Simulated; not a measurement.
# Au2Rb2Se2, r2SCAN: a self-consistent calculation at fixed positions

Program: an electronic-structure code (development build), plane waves with its own PAW datasets. The cell is strained, with displaced atoms. It was generated, and needn't be a real material.

## Input

Lengths are in Å, energies in eV and positions fractional. Keys for the starting density, mixing and convergence are left out.

```yaml
crystal:
  lattice:
    - [3.300293, 4.197746, -0.001633]
    - [3.29752, -4.195488, -0.01038]
    - [0.011945, -0.00708, -6.884442]
  atoms:
    - { symbol: Au, position: [0.017724, 0.003544, 0.994064] }
    - { symbol: Au, position: [0.984177, 0.998441, 0.520341] }
    - { symbol: Rb, position: [0.355564, 0.628452, 0.752427] }
    - { symbol: Rb, position: [0.611929, 0.347886, 0.272659] }
    - { symbol: Se, position: [0.792819, 0.214142, 0.741886] }
    - { symbol: Se, position: [0.211059, 0.814297, 0.262516] }
kpoints:
  mp_grid: { grid: [4, 4, 3], shift: [0.0, 0.5, 0.5] }
magnetization:
  spin_polarized: false
scf:
  occupations: { method: fermi_dirac }
  lower_state_search: "off"
hamiltonian:
  pseudopotentials: { kind: paw }
  xc: r2scan
basis:
  ecutwfc: 500
```

## Result

- Free energy: -43844.1060 eV per cell, -7307.3510 eV per atom (its zero depends on the PAW datasets)
- Energy extrapolated to zero smearing: -43844.1060 eV per cell
- Valence electrons: 88
- k-points at the start of the run: 24
- Spin: not polarised

Electrons near each atom are the smooth valence density's integral over a sphere (radii in Å: Au 1.40, Rb 1.40, Se 1.40). The spheres may overlap, only waves up to 11 Å⁻¹ are summed, and the values aren't ionic charges.

| Atom | Electrons |
|---|---|
| Au 1 | 17.87 |
| Au 2 | 17.98 |
| Rb 3 | 7.47 |
| Rb 4 | 7.48 |
| Se 5 | 15.27 |
| Se 6 | 15.16 |

Long-wave Fourier components of the smooth valence density, as the integral over the cell of the density times exp(-iG·r), in electrons:

| h k l | d, Å | Re | Im |
|---|---|---|---|
| 0 0 1 | 6.884 | -2.73 | 2.92 |
| 1 0 0 | 5.189 | 29.9 | -1.22 |
| 0 1 0 | 5.185 | 32.3 | -1.60 |
| 1 -1 0 | 4.197 | 5.97 | -1.73 |
| 0 1 1 | 4.150 | 15.6 | -0.48 |
| 1 0 1 | 4.147 | -16.6 | 0.17 |
| 1 0 -1 | 4.141 | 17.1 | -6.81 |
| 0 1 -1 | 4.134 | -15.7 | 0.42 |
| 1 -1 -1 | 3.587 | 24.5 | -2.21 |
| 1 -1 1 | 3.580 | -21.6 | -0.43 |
| 0 0 2 | 3.442 | -7.51 | -0.15 |
| 1 1 0 | 3.299 | 56.8 | -1.02 |
| 1 1 1 | 2.979 | -2.57 | -0.57 |
| 1 1 -1 | 2.971 | -1.09 | -4.96 |

This state isn't known to be the ground state.
